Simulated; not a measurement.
# Tb4Te4, PBE: a self-consistent calculation at fixed positions

Program: an electronic-structure code (development build), plane waves with its own PAW datasets. The cell is strained, with displaced atoms. It was generated, and needn't be a real material.

## Input

Lengths are in Å, energies in eV and positions fractional. Keys for the starting density, mixing and convergence are left out.

```yaml
crystal:
  lattice:
    - [-2.828433, 6.047385, 3.097427]
    - [2.970005, -2.961195, 6.211432]
    - [3.06684, 3.125923, 0.033946]
  atoms:
    - { symbol: Tb, position: [0.99804, 0.992348, 0.02436] }
    - { symbol: Tb, position: [0.011121, 0.493267, 0.530691] }
    - { symbol: Tb, position: [0.508596, 0.740848, 0.732944] }
    - { symbol: Tb, position: [0.505191, 0.201782, 0.188696] }
    - { symbol: Te, position: [0.275558, 0.408594, 0.786861] }
    - { symbol: Te, position: [0.226964, 0.885645, 0.415098] }
    - { symbol: Te, position: [0.779762, 0.071406, 0.6357] }
    - { symbol: Te, position: [0.790123, 0.603674, 0.073891] }
kpoints:
  mp_grid: { grid: [3, 3, 4], shift: [0.0, 0.5, 0.0] }
magnetization:
  spin_polarized: false
scf:
  occupations: { method: fermi_dirac }
  lower_state_search: "off"
hamiltonian:
  pseudopotentials: { kind: paw }
  xc: pbe
basis:
  ecutwfc: 420
```

## Result

- Free energy: -67684.5205 eV per cell, -8460.5651 eV per atom (its zero depends on the PAW datasets)
- Energy extrapolated to zero smearing: -67682.8791 eV per cell
- Valence electrons: 140
- k-points at the start of the run: 19
- Spin: not polarised

Electrons near each atom are the smooth valence density's integral over a sphere (radii in Å: Tb 1.40, Te 1.40). The spheres may overlap, only waves up to 11 Å⁻¹ are summed, and the values aren't ionic charges.

| Atom | Electrons |
|---|---|
| Tb 1 | 17.10 |
| Tb 2 | 17.10 |
| Tb 3 | 16.95 |
| Tb 4 | 16.92 |
| Te 5 | 14.36 |
| Te 6 | 14.37 |
| Te 7 | 14.42 |
| Te 8 | 14.36 |

Long-wave Fourier components of the smooth valence density, as its integral over the cell times exp(-iG·r), in electrons:

| h k l | d, Å | Re | Im |
|---|---|---|---|
| 0 1 0 | 7.425 | 4.41 | 5.05 |
| 1 0 0 | 6.906 | 6.02 | 0.12 |
| 1 -1 0 | 5.439 | 0.07 | 1.29 |
| 1 1 0 | 4.745 | -1.94 | 6.53 |
| 1 0 1 | 4.204 | -2.72 | 8.62 |
| 0 0 1 | 4.144 | -0.75 | 10.7 |
| 1 -1 1 | 3.716 | -13.6 | -7.29 |
| 0 2 0 | 3.713 | 18.5 | -5.04 |
| 0 1 1 | 3.691 | -4.51 | -14.5 |
| 1 1 1 | 3.602 | 6.64 | 2.20 |
| 0 1 -1 | 3.550 | 12.8 | 7.26 |
| 1 -2 0 | 3.473 | 12.1 | -5.29 |
| 2 0 0 | 3.453 | 12.0 | 5.62 |
| 2 -1 0 | 3.308 | -0.35 | -1.71 |

This state isn't known to be the ground state.
